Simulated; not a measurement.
# Ga2Hf4CF6Zn, LDA: a self-consistent calculation at fixed positions

Program: an electronic-structure code (development build), plane waves with its own PAW datasets. The cell is a stack of two films. It was generated, and needn't be a real material.

## Input

Lengths are in Å, energies in eV and positions fractional. Keys for the starting density, mixing and convergence are left out.

```yaml
crystal:
  lattice:
    - [5.083473, 0.057429, -0.036153]
    - [-0.689907, -5.175989, 0.006524]
    - [-0.058847, -0.003292, 8.600694]
  atoms:
    - { symbol: Ga, position: [0.86733, 0.713678, 0.497004] }
    - { symbol: Ga, position: [0.051966, 0.513272, 0.227492] }
    - { symbol: Hf, position: [0.915106, 0.957974, 0.198521] }
    - { symbol: Hf, position: [0.392788, 0.845079, 0.447095] }
    - { symbol: Hf, position: [0.391913, 0.843217, 0.021823] }
    - { symbol: Hf, position: [0.527093, 0.363202, 0.27881] }
    - { symbol: C, position: [0.475896, 0.434133, 0.828649] }
    - { symbol: F, position: [0.761776, 0.226754, 0.78133] }
    - { symbol: F, position: [0.282623, 0.140229, 0.863499] }
    - { symbol: F, position: [0.375344, 0.409825, 0.627525] }
    - { symbol: F, position: [0.194349, 0.616048, 0.857242] }
    - { symbol: F, position: [0.673846, 0.716214, 0.779867] }
    - { symbol: F, position: [0.096664, 0.909784, 0.611038] }
    - { symbol: Zn, position: [0.971416, 0.925805, 0.817881] }
kpoints:
  mp_grid: { grid: [4, 4, 2], shift: [0.5, 0.5, 0.5] }
magnetization:
  spin_polarized: false
scf:
  occupations: { method: cold, width: 0.1016 }
  lower_state_search: "off"
hamiltonian:
  pseudopotentials: { kind: paw }
  xc: lda
basis:
  ecutwfc: 420
```

## Result

- Free energy: -77562.2347 eV per cell, -5540.1596 eV per atom (its zero depends on the PAW datasets)
- Energy extrapolated to zero smearing: -77562.2319 eV per cell
- Valence electrons: 188
- k-points at the start of the run: 16
- Spin: not polarised

Electrons near each atom are the smooth valence density's integral over a sphere (radii in Å: Ga 1.40, Hf 1.40, C 1.06, F 0.96, Zn 1.40). The spheres may overlap, only waves up to 11 Å⁻¹ are summed, and the values aren't ionic charges.

| Atom | Electrons |
|---|---|
| Ga 1 | 12.75 |
| Ga 2 | 12.39 |
| Hf 3 | 24.02 |
| Hf 4 | 24.01 |
| Hf 5 | 24.01 |
| Hf 6 | 23.94 |
| C 7 | 3.24 |
| F 8 | 6.62 |
| F 9 | 6.76 |
| F 10 | 6.58 |
| F 11 | 6.73 |
| F 12 | 6.76 |
| F 13 | 6.84 |
| Zn 14 | 12.45 |

Long-wave Fourier components of the smooth valence density, as its integral over the cell times exp(-iG·r), in electrons:

| h k l | d, Å | Re | Im |
|---|---|---|---|
| 0 0 1 | 8.600 | 1.73 | -24.7 |
| 0 1 0 | 5.168 | 23.0 | 40.1 |
| 1 0 0 | 5.031 | -12.7 | -14.7 |
| 0 1 1 | 4.431 | 8.63 | -0.69 |
| 0 1 -1 | 4.429 | 15.1 | -7.79 |
| 1 0 -1 | 4.369 | -0.87 | -10.8 |
| 1 0 1 | 4.317 | 11.0 | 0.09 |
| 0 0 2 | 4.300 | -20.4 | 13.8 |
| 1 -1 0 | 3.895 | 5.38 | -12.2 |
| 1 -1 -1 | 3.563 | -2.95 | 9.41 |
| 1 -1 1 | 3.533 | -8.08 | 19.0 |
| 1 1 0 | 3.372 | 27.7 | 7.93 |
| 0 1 2 | 3.306 | 20.3 | 37.7 |
| 0 1 -2 | 3.305 | 18.7 | 47.9 |

This state isn't known to be the ground state.
